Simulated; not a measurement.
# Hf2Hg4, PBEsol: a self-consistent calculation at fixed positions

Program: an electronic-structure code (development build), plane waves with its own PAW datasets. The cell is a known structure type with other elements put in, at an estimated volume, with no exact symmetry. It was generated, and needn't be a real material.

## Input

Lengths are in Å, energies in eV and positions fractional. Keys for the starting density, mixing and convergence are left out.

```yaml
crystal:
  lattice:
    - [0.03791317, 4.15703877, 4.18330686]
    - [4.28337057, -0.03460101, 4.25582104]
    - [4.29600123, 4.24218361, -0.04723166]
  atoms:
    - { symbol: Hf, position: [0.990965, 0.004719, 0.978573] }
    - { symbol: Hf, position: [0.251429, 0.23504, 0.242742] }
    - { symbol: Hg, position: [0.63313, 0.608519, 0.657881] }
    - { symbol: Hg, position: [0.14836, 0.643509, 0.544238] }
    - { symbol: Hg, position: [0.593532, 0.660305, 0.147879] }
    - { symbol: Hg, position: [0.59499, 0.152749, 0.608866] }
kpoints:
  mp_grid: { grid: [4, 4, 4], shift: [0.0, 0.5, 0.5] }
magnetization:
  spin_polarized: false
scf:
  occupations: { method: fermi_dirac }
  lower_state_search: "off"
hamiltonian:
  pseudopotentials: { kind: paw }
  xc: pbesol
basis:
  ecutwfc: 420
```

## Result

- Free energy: -85865.4274 eV per cell, -14310.9046 eV per atom (its zero depends on the PAW datasets)
- Energy extrapolated to zero smearing: -85865.3192 eV per cell
- Valence electrons: 132
- k-points at the start of the run: 32
- Spin: not polarised

Electrons near each atom are the smooth valence density's integral over a sphere (radii in Å: Hf 1.40, Hg 1.40). The spheres may overlap, only waves up to 11 Å⁻¹ are summed, and the values aren't ionic charges.

| Atom | Electrons |
|---|---|
| Hf 1 | 23.54 |
| Hf 2 | 23.55 |
| Hg 3 | 18.57 |
| Hg 4 | 18.67 |
| Hg 5 | 18.65 |
| Hg 6 | 18.57 |

Long-wave Fourier components of the smooth valence density, as its integral over the cell times exp(-iG·r), in electrons:

| h k l | d, Å | Re | Im |
|---|---|---|---|
| 0 0 1 | 4.956 | -5.31 | -3.24 |
| 0 1 0 | 4.936 | 1.40 | 1.49 |
| 1 1 1 | 4.882 | -0.26 | -1.82 |
| 1 0 0 | 4.824 | -7.07 | -3.05 |
| 0 1 1 | 4.270 | 11.1 | -0.54 |
| 1 1 0 | 4.242 | 4.32 | -1.72 |
| 1 0 1 | 4.215 | -6.21 | 3.32 |
| 0 1 -1 | 3.033 | 31.9 | -1.05 |
| 1 2 1 | 3.019 | 32.9 | 4.35 |
| 1 1 2 | 3.018 | 31.3 | 27.7 |
| 1 0 -1 | 3.000 | 37.4 | 4.18 |
| 1 -1 0 | 2.982 | 33.7 | -1.21 |
| 2 1 1 | 2.949 | 33.2 | 11.1 |
| 0 1 2 | 2.582 | 23.5 | 29.6 |

This state isn't known to be the ground state.
